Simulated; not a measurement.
# Ca2Cl2F2, PBE: a self-consistent calculation at fixed positions

Program: an electronic-structure code (development build), plane waves with its own PAW datasets. The cell is strained, with displaced atoms. It was generated, and needn't be a real material.

## Input

Lengths are in Å, energies in eV and positions fractional. Keys for the starting density, mixing and convergence are left out.

```yaml
crystal:
  lattice:
    - [3.863202, -0.023116, -0.047261]
    - [-0.023116, 3.791586, 0.005915]
    - [-0.082749, 0.010356, 6.902241]
  atoms:
    - { symbol: Ca, position: [0.24963, 0.228812, 0.194863] }
    - { symbol: Ca, position: [0.742705, 0.716444, 0.799379] }
    - { symbol: Cl, position: [0.242798, 0.274625, 0.649413] }
    - { symbol: Cl, position: [0.718398, 0.767197, 0.365745] }
    - { symbol: F, position: [0.74239, 0.255366, 0.014285] }
    - { symbol: F, position: [0.269805, 0.772352, 0.002434] }
kpoints:
  mp_grid: { grid: [5, 5, 3], shift: [0.0, 0.5, 0.5] }
magnetization:
  spin_polarized: false
scf:
  occupations: { method: fermi_dirac }
  lower_state_search: "off"
hamiltonian:
  pseudopotentials: { kind: paw }
  xc: pbe
basis:
  ecutwfc: 420
```

## Result

- Free energy: -7422.6057 eV per cell, -1237.1010 eV per atom (its zero depends on the PAW datasets)
- Energy extrapolated to zero smearing: -7422.6057 eV per cell
- Valence electrons: 48
- k-points at the start of the run: 38
- Spin: not polarised

Electrons near each atom are the smooth valence density's integral over a sphere (radii in Å: Ca 1.40, Cl 1.28, F 0.96). The spheres may overlap, only waves up to 11 Å⁻¹ are summed, and the values aren't ionic charges.

| Atom | Electrons |
|---|---|
| Ca 1 | 8.51 |
| Ca 2 | 8.45 |
| Cl 3 | 6.29 |
| Cl 4 | 6.28 |
| F 5 | 6.74 |
| F 6 | 6.75 |

Long-wave Fourier components of the smooth valence density, as its integral over the cell times exp(-iG·r), in electrons:

| h k l | d, Å | Re | Im |
|---|---|---|---|
| 0 0 1 | 6.901 | 11.2 | -0.26 |
| 1 0 0 | 3.862 | -2.08 | -0.06 |
| 0 1 0 | 3.791 | -0.08 | -0.12 |
| 0 0 2 | 3.450 | 0.06 | -1.42 |
| 1 0 -1 | 3.405 | 4.15 | -1.00 |
| 1 0 1 | 3.336 | -5.43 | 0.06 |
| 0 1 1 | 3.327 | -4.90 | -3.43 |
| 0 1 -1 | 3.319 | 6.07 | 2.24 |
| 1 -1 0 | 2.722 | 5.67 | -0.51 |
| 1 1 0 | 2.689 | -5.74 | -3.22 |
| 1 0 -2 | 2.605 | 10.1 | 1.05 |
| 0 1 2 | 2.555 | -10.8 | 0.09 |
| 1 -1 -1 | 2.549 | -10.4 | -2.58 |
| 0 1 -2 | 2.548 | 12.7 | 0.67 |

This state isn't known to be the ground state.
